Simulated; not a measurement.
# Ir4Nd4Mg2, PBE: a self-consistent calculation at fixed positions

Program: an electronic-structure code (development build), plane waves with its own PAW datasets. The cell is a known structure type with other elements put in, then strained and with its atoms displaced. It was generated, and needn't be a real material.

## Input

Lengths are in Å, energies in eV and positions fractional. Keys for the starting density, mixing and convergence are left out.

```yaml
crystal:
  lattice:
    - [7.954473, 0.102808, -0.09249]
    - [0.102808, 8.023205, 0.093552]
    - [-0.045638, 0.046162, 3.924974]
  atoms:
    - { symbol: Ir, position: [0.378735, 0.872324, 0.986419] }
    - { symbol: Ir, position: [0.118401, 0.381134, 0.992008] }
    - { symbol: Ir, position: [0.618508, 0.119813, 0.008378] }
    - { symbol: Ir, position: [0.878091, 0.625772, 0.008802] }
    - { symbol: Nd, position: [0.176038, 0.682151, 0.503431] }
    - { symbol: Nd, position: [0.322782, 0.172045, 0.5021] }
    - { symbol: Nd, position: [0.820065, 0.32994, 0.503228] }
    - { symbol: Nd, position: [0.662376, 0.828862, 0.493321] }
    - { symbol: Mg, position: [0.995269, 0.009675, 0.013684] }
    - { symbol: Mg, position: [0.499955, 0.498099, 0.0017] }
kpoints:
  mp_grid: { grid: [3, 3, 5], shift: [0.0, 0.0, 0.0] }
magnetization:
  spin_polarized: false
scf:
  occupations: { method: fermi_dirac }
  lower_state_search: "off"
hamiltonian:
  pseudopotentials: { kind: paw }
  xc: pbe
basis:
  ecutwfc: 420
```

## Result

- Free energy: -80911.5945 eV per cell, -8091.1594 eV per atom (its zero depends on the PAW datasets)
- Energy extrapolated to zero smearing: -80910.4435 eV per cell
- Valence electrons: 144
- k-points at the start of the run: 23
- Spin: not polarised

Electrons near each atom are the smooth valence density's integral over a sphere (radii in Å: Ir 1.40, Nd 1.40, Mg 1.40). The spheres may overlap, only waves up to 11 Å⁻¹ are summed, and the values aren't ionic charges.

| Atom | Electrons |
|---|---|
| Ir 1 | 15.87 |
| Ir 2 | 15.83 |
| Ir 3 | 15.84 |
| Ir 4 | 15.82 |
| Nd 5 | 11.51 |
| Nd 6 | 11.52 |
| Nd 7 | 11.50 |
| Nd 8 | 11.54 |
| Mg 9 | 8.82 |
| Mg 10 | 8.82 |

Long-wave Fourier components of the smooth valence density, as its integral over the cell times exp(-iG·r), in electrons:

| h k l | d, Å | Re | Im |
|---|---|---|---|
| 0 1 0 | 8.020 | 0.41 | 0.75 |
| 1 0 0 | 7.951 | -1.16 | -0.09 |
| 1 1 0 | 5.721 | -21.4 | -1.20 |
| 1 -1 0 | 5.574 | -22.8 | 0.62 |
| 0 2 0 | 4.010 | -3.34 | 0.06 |
| 2 0 0 | 3.975 | -1.27 | -0.60 |
| 0 0 1 | 3.923 | 30.8 | -0.31 |
| 1 2 0 | 3.619 | 9.14 | 0.21 |
| 2 1 0 | 3.599 | -8.98 | -0.26 |
| 0 1 1 | 3.558 | -0.55 | -0.62 |
| 1 0 -1 | 3.552 | -1.70 | 1.15 |
| 1 -2 0 | 3.543 | -8.47 | 2.63 |
| 2 -1 0 | 3.525 | 9.81 | -0.40 |
| 0 1 -1 | 3.491 | -0.63 | 0.50 |

This state isn't known to be the ground state.
